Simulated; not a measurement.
# Cs2La2Zn2Te6, a composed functional: a self-consistent calculation at fixed positions

Program: an electronic-structure code (development build), plane waves with its own PAW datasets. The cell is a slab in vacuum. It was generated, and needn't be a real material.

## Input

Lengths are in Å, energies in eV and positions fractional. Keys for the starting density, mixing and convergence are left out.

```yaml
crystal:
  lattice:
    - [12.298863, 0.0, 0.0]
    - [0.03202, 4.557989, 0.0]
    - [0.0, 0.0, 23.57371737]
  atoms:
    - { symbol: Cs, position: [0.752444, 0.189456, 0.36493426] }
    - { symbol: Cs, position: [0.24455, 0.725485, 0.36057105] }
    - { symbol: La, position: [0.020501, 0.746108, 0.53220061] }
    - { symbol: La, position: [0.523234, 0.622929, 0.52890092] }
    - { symbol: Zn, position: [0.737519, 0.182066, 0.56702167] }
    - { symbol: Zn, position: [0.291515, 0.180404, 0.51745046] }
    - { symbol: Te, position: [0.956619, 0.197418, 0.63229031] }
    - { symbol: Te, position: [0.416138, 0.15965, 0.43561302] }
    - { symbol: Te, position: [0.097205, 0.196387, 0.45263096] }
    - { symbol: Te, position: [0.598737, 0.228651, 0.63942895] }
    - { symbol: Te, position: [0.742267, 0.716859, 0.48983368] }
    - { symbol: Te, position: [0.262529, 0.7089, 0.60280979] }
kpoints:
  mp_grid: { grid: [2, 4, 1], shift: [0.0, 0.0, 0.0] }
magnetization:
  spin_polarized: false
scf:
  occupations: { method: fermi_dirac }
  lower_state_search: "off"
hamiltonian:
  pseudopotentials: { kind: paw }
  xc:
    exchange: { pbe: { weight: 1.0, kappa: 0.748, mu: 0.1534 } }
    correlation: { pbe: { weight: 1.0, beta: 0.0733 } }
efield:
  axis: 3
  dipole_correction: true
basis:
  ecutwfc: 420
```

## Result

- Free energy: -71643.8237 eV per cell, -5970.3186 eV per atom (its zero depends on the PAW datasets)
- Energy extrapolated to zero smearing: -71643.7620 eV per cell
- Valence electrons: 160
- k-points at the start of the run: 6
- Spin: not polarised

Electrons near each atom are the smooth valence density's integral over a sphere (radii in Å: Cs 1.40, La 1.40, Zn 1.40, Te 1.40). The spheres may overlap, only waves up to 11 Å⁻¹ are summed, and the values aren't ionic charges.

| Atom | Electrons |
|---|---|
| Cs 1 | 6.67 |
| Cs 2 | 6.70 |
| La 3 | 8.13 |
| La 4 | 8.14 |
| Zn 5 | 11.13 |
| Zn 6 | 11.09 |
| Te 7 | 14.00 |
| Te 8 | 14.21 |
| Te 9 | 14.22 |
| Te 10 | 14.08 |
| Te 11 | 14.21 |
| Te 12 | 13.97 |

Long-wave Fourier components of the smooth valence density, as the integral over the cell of the density times exp(-iG·r), in electrons:

| h k l | d, Å | Re | Im |
|---|---|---|---|
| 0 0 1 | 23.574 | -134 | 18.7 |
| 1 0 0 | 12.299 | -3.79 | -2.96 |
| 0 0 2 | 11.787 | 74.2 | -26.1 |
| 1 0 1 | 10.904 | -5.58 | 5.68 |
| 1 0 -1 | 10.904 | 12.5 | 2.84 |
| 1 0 2 | 8.510 | 10.1 | -8.70 |
| 1 0 -2 | 8.510 | -15.3 | -3.62 |
| 0 0 3 | 7.858 | -15.9 | 17.9 |
| 1 0 3 | 6.622 | -8.54 | 7.67 |
| 1 0 -3 | 6.622 | 11.7 | 2.36 |
| 2 0 0 | 6.149 | -16.8 | -7.12 |
| 2 0 1 | 5.950 | 19.9 | 13.4 |
| 2 0 -1 | 5.950 | 10.1 | -2.91 |
| 0 0 4 | 5.893 | -12.8 | 0.11 |

This state isn't known to be the ground state.
